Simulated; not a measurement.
# Ge4N2Ni4, PBE: a self-consistent calculation at fixed positions

Program: an electronic-structure code (development build), plane waves with its own PAW datasets. The cell is a known structure type with other elements put in, then strained and with its atoms displaced. It was generated, and needn't be a real material.

## Input

Lengths are in Å, energies in eV and positions fractional. Keys for the starting density, mixing and convergence are left out.

```yaml
crystal:
  lattice:
    - [4.726503, -0.130818, 0.204369]
    - [-0.104329, 3.785819, 0.090616]
    - [0.278226, 0.154686, 6.855438]
  atoms:
    - { symbol: Ge, position: [0.202458, 0.440849, 0.78695] }
    - { symbol: Ge, position: [0.746691, 0.444601, 0.174693] }
    - { symbol: "N", position: [0.993941, 0.9819, 0.991214] }
    - { symbol: "N", position: [0.536265, 0.961597, 0.005815] }
    - { symbol: Ni, position: [0.265757, 0.441198, 0.174791] }
    - { symbol: Ni, position: [0.713876, 0.542315, 0.885898] }
    - { symbol: Ni, position: [0.044946, 0.527727, 0.490333] }
    - { symbol: Ni, position: [0.477234, 0.510103, 0.488308] }
    - { symbol: Ge, position: [0.248381, 0.999268, 0.377638] }
    - { symbol: Ge, position: [0.794712, 0.98117, 0.617322] }
kpoints:
  mp_grid: { grid: [4, 5, 3], shift: [0.5, 0.0, 0.5] }
magnetization:
  spin_polarized: false
scf:
  occupations: { method: fermi_dirac }
  lower_state_search: "off"
hamiltonian:
  pseudopotentials: { kind: paw }
  xc: pbe
basis:
  ecutwfc: 420
```

## Result

- Free energy: -41298.9036 eV per cell, -4129.8904 eV per atom (its zero depends on the PAW datasets)
- Energy extrapolated to zero smearing: -41298.8324 eV per cell
- Valence electrons: 138
- k-points at the start of the run: 30
- Spin: not polarised

Electrons near each atom are the smooth valence density's integral over a sphere (radii in Å: Ge 1.40, N 1.02, Ni 1.38). The spheres may overlap, only waves up to 11 Å⁻¹ are summed, and the values aren't ionic charges.

| Atom | Electrons |
|---|---|
| Ge 1 | 13.08 |
| Ge 2 | 13.40 |
| N 3 | 4.45 |
| N 4 | 4.48 |
| Ni 5 | 18.12 |
| Ni 6 | 18.24 |
| Ni 7 | 18.85 |
| Ni 8 | 18.42 |
| Ge 9 | 13.76 |
| Ge 10 | 13.12 |

Long-wave Fourier components of the smooth valence density, as its integral over the cell times exp(-iG·r), in electrons:

| h k l | d, Å | Re | Im |
|---|---|---|---|
| 0 0 1 | 6.831 | -14.0 | -5.39 |
| 1 0 0 | 4.708 | 1.05 | -5.95 |
| 1 0 1 | 4.042 | -22.9 | 19.5 |
| 0 1 0 | 3.778 | -49.1 | -2.82 |
| 1 0 -1 | 3.730 | 13.7 | 9.25 |
| 0 0 2 | 3.415 | 15.5 | 2.90 |
| 0 1 1 | 3.378 | -9.61 | -1.25 |
| 0 1 -1 | 3.238 | 4.64 | -8.71 |
| 1 -1 0 | 3.034 | 14.2 | 5.37 |
| 1 0 2 | 2.885 | 5.26 | 5.10 |
| 1 1 0 | 2.866 | -3.62 | 5.39 |
| 1 -1 1 | 2.788 | -6.48 | -3.44 |
| 1 -1 -1 | 2.757 | 14.4 | -12.4 |
| 1 1 1 | 2.732 | -11.1 | -17.6 |

This state isn't known to be the ground state.
